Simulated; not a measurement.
# Sr2AuTaN6, PBE: a self-consistent calculation at fixed positions

Program: an electronic-structure code (development build), plane waves with its own PAW datasets. The cell is a known structure type with other elements put in, at an estimated volume. It was generated, and needn't be a real material.

## Input

Lengths are in Å, energies in eV and positions fractional. Keys for the starting density, mixing and convergence are left out.

```yaml
crystal:
  lattice:
    - [0.0, 5.754268, 0.0]
    - [5.754268, 0.0, 0.0]
    - [2.877134, 2.877134, -4.079413]
  atoms:
    - { symbol: Sr, position: [0.75, 0.25, 0.5] }
    - { symbol: Sr, position: [0.25, 0.75, 0.5] }
    - { symbol: Au, position: [0.0, 0.0, 0.0] }
    - { symbol: Ta, position: [0.5, 0.5, 0.0] }
    - { symbol: "N", position: [0.2641, 0.2641, 0.4718] }
    - { symbol: "N", position: [0.7359, 0.7359, 0.5282] }
    - { symbol: "N", position: [0.28, 0.2229, 0.0] }
    - { symbol: "N", position: [0.2229, 0.72, 0.0] }
    - { symbol: "N", position: [0.72, 0.7771, 0.0] }
    - { symbol: "N", position: [0.7771, 0.28, 0.0] }
kpoints:
  mp_grid: { grid: [4, 4, 5], shift: [0.0, 0.0, 0.0] }
magnetization:
  spin_polarized: false
scf:
  occupations: { method: tetrahedron }
  lower_state_search: "off"
hamiltonian:
  pseudopotentials: { kind: paw }
  xc: pbe
basis:
  ecutwfc: 420
```

## Result

- Free energy: -32470.8509 eV per cell, -3247.0851 eV per atom (its zero depends on the PAW datasets)
- Valence electrons: 82
- k-points at the start of the run: 42
- Spin: not polarised

Electrons near each atom are the smooth valence density's integral over a sphere (radii in Å: Sr 1.40, Au 1.40, Ta 1.40, N 1.02). The spheres may overlap, only waves up to 11 Å⁻¹ are summed, and the values aren't ionic charges.

| Atom | Electrons |
|---|---|
| Sr 1 | 8.08 |
| Sr 2 | 8.08 |
| Au 3 | 18.29 |
| Ta 4 | 12.18 |
| N 5 | 4.80 |
| N 6 | 4.80 |
| N 7 | 4.77 |
| N 8 | 4.77 |
| N 9 | 4.77 |
| N 10 | 4.77 |

Long-wave Fourier components of the smooth valence density, as its integral over the cell times exp(-iG·r), in electrons:

| h k l | d, Å | Re | Im |
|---|---|---|---|
| 0 1 0 | 4.702 | 4.71 | 0.00 |
| 0 1 1 | 4.702 | 4.71 | 0.00 |
| 1 0 0 | 4.702 | 4.71 | 0.00 |
| 1 0 1 | 4.702 | 4.71 | 0.00 |
| 0 0 1 | 4.079 | 18.6 | 0.00 |
| 1 1 1 | 4.069 | 17.9 | 0.00 |
| 1 -1 0 | 4.069 | 17.9 | 0.00 |
| 1 1 0 | 2.881 | 19.1 | 0.00 |
| 1 1 2 | 2.881 | 19.1 | 0.00 |
| 1 -1 1 | 2.881 | 19.1 | 0.00 |
| 1 -1 -1 | 2.881 | 19.1 | 0.00 |
| 0 2 1 | 2.877 | 20.3 | 0.00 |
| 2 0 1 | 2.877 | 20.3 | 0.00 |
| 0 1 2 | 2.459 | 5.87 | 0.00 |

This state isn't known to be the ground state.
